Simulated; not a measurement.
# O6K2Mg2Sr4, r2SCAN: a self-consistent calculation at fixed positions

Program: an electronic-structure code (development build), plane waves with its own PAW datasets. The cell is a known structure type with other elements put in, then strained and with its atoms displaced. It was generated, and needn't be a real material.

## Input

Lengths are in Å, energies in eV and positions fractional. Keys for the starting density, mixing and convergence are left out.

```yaml
crystal:
  lattice:
    - [4.082217, -0.003145, -0.008335]
    - [-0.003145, 4.088784, -0.002245]
    - [-0.03213, -0.008653, 15.742612]
  atoms:
    - { symbol: O, position: [0.784943, 0.244726, 0.213627] }
    - { symbol: O, position: [0.270538, 0.73563, 0.219049] }
    - { symbol: O, position: [0.28827, 0.745911, 0.779425] }
    - { symbol: O, position: [0.729793, 0.239769, 0.78171] }
    - { symbol: K, position: [0.739152, 0.759091, 0.413959] }
    - { symbol: K, position: [0.233398, 0.28609, 0.578927] }
    - { symbol: Mg, position: [0.751206, 0.740318, 0.199644] }
    - { symbol: Mg, position: [0.205616, 0.251333, 0.804595] }
    - { symbol: Sr, position: [0.265483, 0.236591, 0.329088] }
    - { symbol: Sr, position: [0.758891, 0.76066, 0.675197] }
    - { symbol: O, position: [0.747315, 0.766777, 0.072312] }
    - { symbol: O, position: [0.252418, 0.253283, 0.930818] }
    - { symbol: Sr, position: [0.241922, 0.236398, 0.088745] }
    - { symbol: Sr, position: [0.767415, 0.740041, 0.906124] }
kpoints:
  mp_grid: { grid: [5, 5, 2], shift: [0.0, 0.0, 0.5] }
magnetization:
  spin_polarized: false
scf:
  occupations: { method: methfessel_paxton, width: 0.0126 }
  lower_state_search: "off"
hamiltonian:
  pseudopotentials: { kind: paw }
  xc: r2scan
basis:
  ecutwfc: 500
```

## Result

- Free energy: -24579.8897 eV per cell, -1755.7064 eV per atom (its zero depends on the PAW datasets)
- Energy extrapolated to zero smearing: -24579.8896 eV per cell
- Valence electrons: 114
- k-points at the start of the run: 25
- Spin: not polarised

Electrons near each atom are the smooth valence density's integral over a sphere (radii in Å: O 0.95, K 1.40, Mg 1.40, Sr 1.40). The spheres may overlap, only waves up to 11 Å⁻¹ are summed, and the values aren't ionic charges.

| Atom | Electrons |
|---|---|
| O 1 | 5.63 |
| O 2 | 5.63 |
| O 3 | 5.64 |
| O 4 | 5.65 |
| K 5 | 7.94 |
| K 6 | 7.93 |
| Mg 7 | 9.76 |
| Mg 8 | 9.70 |
| Sr 9 | 8.09 |
| Sr 10 | 8.11 |
| O 11 | 5.58 |
| O 12 | 5.61 |
| Sr 13 | 7.98 |
| Sr 14 | 7.97 |

Long-wave Fourier components of the smooth valence density, as its integral over the cell times exp(-iG·r), in electrons:

| h k l | d, Å | Re | Im |
|---|---|---|---|
| 0 0 1 | 15.742 | 14.2 | -0.11 |
| 0 0 2 | 7.871 | -23.4 | 0.67 |
| 0 0 3 | 5.247 | -12.8 | -0.60 |
| 0 1 0 | 4.089 | -0.14 | 0.09 |
| 1 0 0 | 4.082 | 1.56 | 0.33 |
| 0 1 -1 | 3.958 | -7.27 | 0.31 |
| 0 1 1 | 3.956 | 8.89 | -1.33 |
| 1 0 -1 | 3.955 | -6.57 | -1.01 |
| 1 0 1 | 3.948 | 8.80 | 1.42 |
| 0 0 4 | 3.936 | -1.25 | -0.35 |
| 0 1 -2 | 3.630 | -6.49 | -2.18 |
| 1 0 -2 | 3.630 | -6.23 | -0.65 |
| 0 1 2 | 3.627 | 6.20 | -0.95 |
| 1 0 2 | 3.618 | 6.56 | -2.38 |

This state isn't known to be the ground state.
